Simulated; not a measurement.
# Ge2N2Cu2, ωPBEh: a self-consistent calculation at fixed positions

Program: an electronic-structure code (development build), plane waves with its own PAW datasets. The cell is a known structure type with other elements put in, then strained and with its atoms displaced. It was generated, and needn't be a real material.

## Input

Lengths are in Å, energies in eV and positions fractional. Keys for the starting density, mixing and convergence are left out.

```yaml
crystal:
  lattice:
    - [3.700991, -0.001659, -0.023121]
    - [-1.851933, 3.188103, -0.022093]
    - [-0.042315, -0.07112, 6.349325]
  atoms:
    - { symbol: Ge, position: [0.080282, 0.042952, 0.035367] }
    - { symbol: Ge, position: [0.036346, 0.014546, 0.501739] }
    - { symbol: "N", position: [0.318668, 0.641985, 0.775471] }
    - { symbol: "N", position: [0.616633, 0.319434, 0.299737] }
    - { symbol: Cu, position: [0.31133, 0.730672, 0.26606], spin: 1.0 }
    - { symbol: Cu, position: [0.664803, 0.380822, 0.770877], spin: 1.0 }
kpoints:
  mp_grid: { grid: [3, 3, 2], shift: [0, 0, 0] }
magnetization:
  spin_polarized: true
scf:
  occupations: { method: fermi_dirac, width: 0.0176 }
hamiltonian:
  pseudopotentials: { kind: paw }
  xc: wpbeh
basis:
  ecutwfc: 420
```

## Result

The hybrid ran on the mesh above. Its free energy and density were then corrected to a 6×6×3 mesh, by adding the change that a PBE run showed between the two meshes.

- Free energy: -22601.8081 eV per cell, -3766.9680 eV per atom (its zero depends on the PAW datasets)
- Valence electrons: 76
- k-points at the start of the run: 10
- Spin: collinear
- Total spin moment of the cell: about 0.2 μB

Electrons near each atom are the smooth valence density's integral over a sphere (radii in Å: Ge 1.40, N 1.02, Cu 1.40). The spheres may overlap, only waves up to 11 Å⁻¹ are summed, and the values aren't ionic charges. The spin moments are the program's own, from other spheres that don't overlap.

| Atom | Electrons | Spin moment, μB |
|---|---|---|
| Ge 1 | 12.74 | 0.02 |
| Ge 2 | 12.72 | 0.02 |
| N 3 | 4.60 | 0.00 |
| N 4 | 4.71 | 0.02 |
| Cu 5 | 19.18 | 0.01 |
| Cu 6 | 18.91 | 0.01 |

Long-wave Fourier components of the smooth valence density, as its integral over the cell times exp(-iG·r), in electrons:

| h k l | d, Å | Re | Im |
|---|---|---|---|
| 0 0 1 | 6.348 | -0.44 | -2.50 |
| 1 -1 0 | 3.202 | 0.56 | -11.3 |
| 1 0 0 | 3.199 | 0.93 | -8.83 |
| 0 1 0 | 3.187 | 2.90 | 0.72 |
| 0 0 2 | 3.174 | -16.5 | 5.54 |
| 1 0 -1 | 2.882 | 20.4 | 2.16 |
| 0 1 -1 | 2.873 | -19.5 | 8.31 |
| 1 -1 -1 | 2.859 | -13.8 | -8.95 |
| 1 -1 1 | 2.858 | 14.9 | 5.08 |
| 1 0 1 | 2.832 | -22.2 | -3.11 |
| 0 1 1 | 2.823 | 16.2 | -14.1 |
| 1 0 -2 | 2.278 | 29.9 | 3.71 |
| 0 1 -2 | 2.274 | 28.1 | 0.70 |
| 1 -1 -2 | 2.254 | 27.9 | 10.1 |

This state isn't known to be the ground state.
